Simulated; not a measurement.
# Be2C, a composed functional: a self-consistent calculation at fixed positions

Program: an electronic-structure code (development build), plane waves with its own PAW datasets. The cell matches entry 9009053 of the Crystallography Open Database, at 1.029 times its volume per atom.

## Input

Lengths are in Å, energies in eV and positions fractional. Keys for the starting density, mixing and convergence are left out.

```yaml
crystal:
  lattice:
    - [0.0, 2.185999, 2.185999]
    - [2.185999, 0.0, 2.185999]
    - [2.185999, 2.185999, 0.0]
  atoms:
    - { symbol: Be, position: [0.25, 0.25, 0.25] }
    - { symbol: Be, position: [0.75, 0.75, 0.75] }
    - { symbol: C, position: [0.0, 0.0, 0.0] }
kpoints:
  mp_grid: { grid: [7, 7, 7], shift: [0.0, 0.0, 0.0] }
magnetization:
  spin_polarized: false
scf:
  occupations: { method: cold, width: 0.0745 }
  lower_state_search: "off"
hamiltonian:
  pseudopotentials: { kind: paw }
  xc: { exchange: r2scan, correlation: pbe }
basis:
  ecutwfc: 500
```

## Result

- Free energy: -439.5732 eV per cell, -146.5244 eV per atom (its zero depends on the PAW datasets)
- Energy extrapolated to zero smearing: -439.5732 eV per cell
- Valence electrons: 8
- k-points at the start of the run: 20
- Spin: not polarised

Electrons near each atom are the smooth valence density's integral over a sphere (radii in Å: Be 1.31, C 1.06). The spheres may overlap, only waves up to 11 Å⁻¹ are summed, and the values aren't ionic charges.

| Atom | Electrons |
|---|---|
| Be 1 | 3.03 |
| Be 2 | 3.03 |
| C 3 | 4.19 |

Long-wave Fourier components of the smooth valence density, as its integral over the cell times exp(-iG·r), in electrons:

| h k l | d, Å | Re | Im |
|---|---|---|---|
| 0 0 1 | 2.524 | 2.05 | 0.00 |
| 0 1 0 | 2.524 | 2.05 | 0.00 |
| 1 0 0 | 2.524 | 2.05 | 0.00 |
| 1 1 1 | 2.524 | 2.05 | 0.00 |
| 0 1 1 | 2.186 | 1.20 | 0.00 |
| 1 0 1 | 2.186 | 1.20 | 0.00 |
| 1 1 0 | 2.186 | 1.20 | 0.00 |
| 0 1 -1 | 1.546 | 0.34 | 0.00 |
| 1 0 -1 | 1.546 | 0.34 | 0.00 |
| 1 1 2 | 1.546 | 0.34 | 0.00 |
| 1 2 1 | 1.546 | 0.34 | 0.00 |
| 1 -1 0 | 1.546 | 0.34 | 0.00 |
| 2 1 1 | 1.546 | 0.34 | 0.00 |
| 0 1 2 | 1.318 | 0.13 | 0.00 |

This state isn't known to be the ground state.
